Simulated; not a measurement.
# Li4Mn4O12, PBE +U: a self-consistent calculation at fixed positions

Program: an electronic-structure code (development build), plane waves with its own PAW datasets. The cell is a known structure type with other elements put in, at an estimated volume. It was generated, and needn't be a real material.

## Input

Lengths are in Å, energies in eV and positions fractional. Keys for the starting density, mixing and convergence are left out.

```yaml
crystal:
  lattice:
    - [10.30009354, 0.0, 0.0]
    - [-2.57502289, 4.46007492, 0.0]
    - [-2.57502289, 1.48669197, 4.49152779]
  atoms:
    - { symbol: Li, position: [0.125, 0.75, 0.75] }
    - { symbol: Li, position: [0.625, 0.75, 0.75] }
    - { symbol: Li, position: [0.375, 0.25, 0.25] }
    - { symbol: Li, position: [0.875, 0.25, 0.25] }
    - { symbol: Mn, position: [0.0, 0.0, 0.0] }
    - { symbol: Mn, position: [0.5, 0.0, 0.0] }
    - { symbol: Mn, position: [0.25, 0.5, 0.5] }
    - { symbol: Mn, position: [0.75, 0.5, 0.5] }
    - { symbol: O, position: [0.07155, 0.25, 0.2499] }
    - { symbol: O, position: [0.57155, 0.25, 0.2499] }
    - { symbol: O, position: [0.375, 0.6432, 0.2499] }
    - { symbol: O, position: [0.875, 0.6432, 0.2499] }
    - { symbol: O, position: [0.1784, 0.8569, 0.2499] }
    - { symbol: O, position: [0.6784, 0.8569, 0.2499] }
    - { symbol: O, position: [0.42845, 0.75, 0.7501] }
    - { symbol: O, position: [0.92845, 0.75, 0.7501] }
    - { symbol: O, position: [0.125, 0.3568, 0.7501] }
    - { symbol: O, position: [0.625, 0.3568, 0.7501] }
    - { symbol: O, position: [0.3216, 0.1431, 0.7501] }
    - { symbol: O, position: [0.8216, 0.1431, 0.7501] }
kpoints:
  mp_grid: { grid: [2, 4, 4], shift: [0.5, 0.0, 0.0] }
magnetization:
  spin_polarized: true
scf:
  occupations: { method: fermi_dirac }
hamiltonian:
  pseudopotentials: { kind: paw }
  xc: pbe
  hubbard:
    projectors: all-electron-ortho-atomic
    sites: [{ species: Mn, l: d, u_eff: 2.84 }]
basis:
  ecutwfc: 420
```

## Result

- Free energy: -23214.7086 eV per cell, -1160.7354 eV per atom (its zero depends on the PAW datasets)
- Energy extrapolated to zero smearing: -23214.5392 eV per cell
- Valence electrons: 144
- k-points at the start of the run: 16
- Spin: collinear
- Total spin moment of the cell: about 8.0 μB

Electrons near each atom are the smooth valence density's integral over a sphere (radii in Å: Li 1.40, Mn 1.40, O 0.95). The spheres may overlap, only waves up to 11 Å⁻¹ are summed, and the values aren't ionic charges. The spin moments are the program's own, from other spheres that don't overlap.

| Atom | Electrons | Spin moment, μB |
|---|---|---|
| Li 1 | 3.06 | 0.00 |
| Li 2 | 3.06 | 0.00 |
| Li 3 | 3.06 | 0.00 |
| Li 4 | 3.06 | 0.00 |
| Mn 5 | 15.29 | 2.76 |
| Mn 6 | 15.29 | 2.76 |
| Mn 7 | 15.28 | 2.76 |
| Mn 8 | 15.28 | 2.76 |
| O 9 | 5.58 | -0.35 |
| O 10 | 5.58 | -0.35 |
| O 11 | 5.58 | -0.35 |
| O 12 | 5.58 | -0.35 |
| O 13 | 5.58 | -0.35 |
| O 14 | 5.58 | -0.35 |
| O 15 | 5.58 | -0.35 |
| O 16 | 5.58 | -0.35 |
| O 17 | 5.58 | -0.35 |
| O 18 | 5.58 | -0.35 |
| O 19 | 5.58 | -0.35 |
| O 20 | 5.58 | -0.35 |

Long-wave Fourier components of the smooth valence density, as its integral over the cell times exp(-iG·r), in electrons:

| h k l | d, Å | Re | Im |
|---|---|---|---|
| 0 0 1 | 4.492 | 0.04 | 0.00 |
| 0 1 1 | 3.719 | 48.2 | 0.00 |
| 2 0 -1 | 3.719 | 48.2 | 0.00 |
| 2 -1 0 | 3.719 | 48.2 | 0.00 |
| 0 1 -1 | 2.688 | 35.6 | 0.00 |
| 2 0 1 | 2.688 | 35.6 | 0.00 |
| 2 -1 -2 | 2.688 | 35.6 | 0.00 |
| 2 1 0 | 2.575 | 22.2 | 0.00 |
| 2 -2 -1 | 2.575 | 22.2 | 0.00 |
| 4 -1 -1 | 2.575 | 22.2 | 0.00 |
| 0 0 2 | 2.246 | -15.0 | 0.00 |
| 2 1 1 | 2.234 | -30.5 | 0.00 |
| 2 1 -1 | 2.234 | 30.4 | 0.00 |
| 2 -2 -2 | 2.234 | 30.4 | 0.00 |

This state isn't known to be the ground state.
